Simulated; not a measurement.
# Ca2Sn2Si2O10, revPBE: a self-consistent calculation at fixed positions

Program: an electronic-structure code (development build), plane waves with its own PAW datasets. The cell matches entry 9002892 of the Crystallography Open Database, at 0.971 times its volume per atom.

## Input

Lengths are in Å, energies in eV and positions fractional. Keys for the starting density, mixing and convergence are left out.

```yaml
crystal:
  lattice:
    - [-7.08318562, 0.0, 0.0]
    - [-1.3092252, -4.40214594, 3.03095537]
    - [-1.3092252, 4.40214594, 3.03095537]
  atoms:
    - { symbol: Ca, position: [0.75, 0.8372, 0.1628] }
    - { symbol: Ca, position: [0.25, 0.1628, 0.8372] }
    - { symbol: Sn, position: [0.5, 0.5, 0.5] }
    - { symbol: Sn, position: [0.0, 0.5, 0.5] }
    - { symbol: Si, position: [0.25, 0.8185, 0.1815] }
    - { symbol: Si, position: [0.75, 0.1815, 0.8185] }
    - { symbol: O, position: [0.25, 0.413, 0.587] }
    - { symbol: O, position: [0.75, 0.587, 0.413] }
    - { symbol: O, position: [0.0853, 0.1081, 0.2439] }
    - { symbol: O, position: [0.4147, 0.7561, 0.8919] }
    - { symbol: O, position: [0.9147, 0.8919, 0.7561] }
    - { symbol: O, position: [0.5853, 0.2439, 0.1081] }
    - { symbol: O, position: [0.63, 0.1764, 0.5996] }
    - { symbol: O, position: [0.87, 0.4004, 0.8236] }
    - { symbol: O, position: [0.37, 0.8236, 0.4004] }
    - { symbol: O, position: [0.13, 0.5996, 0.1764] }
kpoints:
  mp_grid: { grid: [3, 4, 4], shift: [0.0, 0.0, 0.0] }
magnetization:
  spin_polarized: false
scf:
  occupations: { method: fermi_dirac, width: 0.0338 }
  lower_state_search: "off"
hamiltonian:
  pseudopotentials: { kind: paw }
  xc: revpbe
basis:
  ecutwfc: 420
```

## Result

- Free energy: -22677.5589 eV per cell, -1417.3474 eV per atom (its zero depends on the PAW datasets)
- Energy extrapolated to zero smearing: -22677.5589 eV per cell
- Valence electrons: 116
- k-points at the start of the run: 17
- Spin: not polarised

Electrons near each atom are the smooth valence density's integral over a sphere (radii in Å: Ca 1.40, Sn 1.40, Si 1.40, O 0.95). The spheres may overlap, only waves up to 11 Å⁻¹ are summed, and the values aren't ionic charges.

| Atom | Electrons |
|---|---|
| Ca 1 | 8.57 |
| Ca 2 | 8.57 |
| Sn 3 | 12.98 |
| Sn 4 | 12.98 |
| Si 5 | 7.33 |
| Si 6 | 7.33 |
| O 7 | 5.87 |
| O 8 | 5.87 |
| O 9 | 5.89 |
| O 10 | 5.89 |
| O 11 | 5.89 |
| O 12 | 5.89 |
| O 13 | 5.89 |
| O 14 | 5.89 |
| O 15 | 5.89 |
| O 16 | 5.89 |

Long-wave Fourier components of the smooth valence density, as its integral over the cell times exp(-iG·r), in electrons:

| h k l | d, Å | Re | Im |
|---|---|---|---|
| 0 0 1 | 4.993 | -16.4 | 0.00 |
| 0 1 0 | 4.993 | -16.4 | 0.00 |
| 1 0 1 | 4.787 | 3.22 | 0.00 |
| 1 1 0 | 4.787 | -3.22 | 0.00 |
| 0 1 -1 | 4.402 | 11.5 | 0.00 |
| 1 1 -1 | 3.645 | 0.64 | 0.00 |
| 1 -1 1 | 3.645 | -0.64 | 0.00 |
| 1 0 -1 | 3.453 | 1.22 | 0.00 |
| 1 -1 0 | 3.453 | -1.22 | 0.00 |
| 2 0 1 | 3.253 | -28.8 | 0.00 |
| 2 1 0 | 3.253 | -28.8 | 0.00 |
| 2 0 0 | 3.251 | 0.98 | 0.00 |
| 0 1 1 | 3.031 | 30.7 | 0.00 |
| 2 1 1 | 2.852 | -6.23 | 0.00 |

This state isn't known to be the ground state.
